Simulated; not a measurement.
# Os3Tb3Ga9, PBE: a self-consistent calculation at fixed positions

Program: an electronic-structure code (development build), plane waves with its own PAW datasets. The cell is strained, with displaced atoms. It was generated, and needn't be a real material.

## Input

Lengths are in Å, energies in eV and positions fractional. Keys for the starting density, mixing and convergence are left out.

```yaml
crystal:
  lattice:
    - [6.544534, 0.013052, 0.023012]
    - [0.013052, 6.558031, -0.015924]
    - [0.023012, -0.015924, 6.582783]
  atoms:
    - { symbol: Os, position: [0.001399, 0.501016, 0.49765] }
    - { symbol: Os, position: [0.486096, 0.005318, 0.502044] }
    - { symbol: Os, position: [0.504359, 0.503549, 0.016007] }
    - { symbol: Tb, position: [0.501035, 0.995724, 0.001135] }
    - { symbol: Tb, position: [0.01131, 0.48976, 0.004816] }
    - { symbol: Tb, position: [0.001976, 0.012141, 0.494584] }
    - { symbol: Ga, position: [0.993349, 0.009287, 0.994729] }
    - { symbol: Ga, position: [0.282836, 0.2943, 0.312329] }
    - { symbol: Ga, position: [0.709792, 0.291108, 0.296224] }
    - { symbol: Ga, position: [0.710815, 0.714288, 0.2931] }
    - { symbol: Ga, position: [0.301324, 0.705251, 0.291459] }
    - { symbol: Ga, position: [0.288518, 0.725747, 0.722728] }
    - { symbol: Ga, position: [0.711249, 0.713907, 0.709559] }
    - { symbol: Ga, position: [0.722362, 0.287476, 0.702705] }
    - { symbol: Ga, position: [0.289548, 0.286742, 0.710977] }
kpoints:
  mp_grid: { grid: [3, 3, 3], shift: [0.5, 0.0, 0.0] }
magnetization:
  spin_polarized: false
scf:
  occupations: { method: fermi_dirac }
  lower_state_search: "off"
hamiltonian:
  pseudopotentials: { kind: paw }
  xc: pbe
basis:
  ecutwfc: 420
```

## Result

- Free energy: -98023.3384 eV per cell, -6534.8892 eV per atom (its zero depends on the PAW datasets)
- Energy extrapolated to zero smearing: -98022.1346 eV per cell
- Valence electrons: 222
- k-points at the start of the run: 14
- Spin: not polarised

Electrons near each atom are the smooth valence density's integral over a sphere (radii in Å: Os 1.40, Tb 1.40, Ga 1.40). The spheres may overlap, only waves up to 11 Å⁻¹ are summed, and the values aren't ionic charges.

| Atom | Electrons |
|---|---|
| Os 1 | 14.76 |
| Os 2 | 14.77 |
| Os 3 | 14.68 |
| Tb 4 | 16.92 |
| Tb 5 | 16.92 |
| Tb 6 | 16.93 |
| Ga 7 | 11.80 |
| Ga 8 | 12.27 |
| Ga 9 | 12.17 |
| Ga 10 | 12.18 |
| Ga 11 | 12.21 |
| Ga 12 | 12.09 |
| Ga 13 | 12.09 |
| Ga 14 | 12.14 |
| Ga 15 | 12.17 |

Long-wave Fourier components of the smooth valence density, as its integral over the cell times exp(-iG·r), in electrons:

| h k l | d, Å | Re | Im |
|---|---|---|---|
| 0 0 1 | 6.583 | -11.1 | -1.47 |
| 0 1 0 | 6.558 | -7.69 | -2.39 |
| 1 0 0 | 6.544 | -8.18 | -1.47 |
| 1 0 1 | 4.657 | -10.6 | 2.16 |
| 0 1 -1 | 4.657 | -11.1 | -0.43 |
| 1 1 0 | 4.642 | -12.0 | -4.79 |
| 0 1 1 | 4.635 | -10.8 | 6.90 |
| 1 0 -1 | 4.625 | -11.8 | -0.80 |
| 1 -1 0 | 4.623 | -11.5 | 4.78 |
| 1 -1 1 | 3.798 | 2.06 | 2.06 |
| 1 1 1 | 3.796 | 3.74 | -0.43 |
| 1 1 -1 | 3.791 | 2.14 | 1.73 |
| 1 -1 -1 | 3.768 | -1.55 | 5.61 |
| 0 0 2 | 3.291 | 11.6 | 2.56 |

This state isn't known to be the ground state.
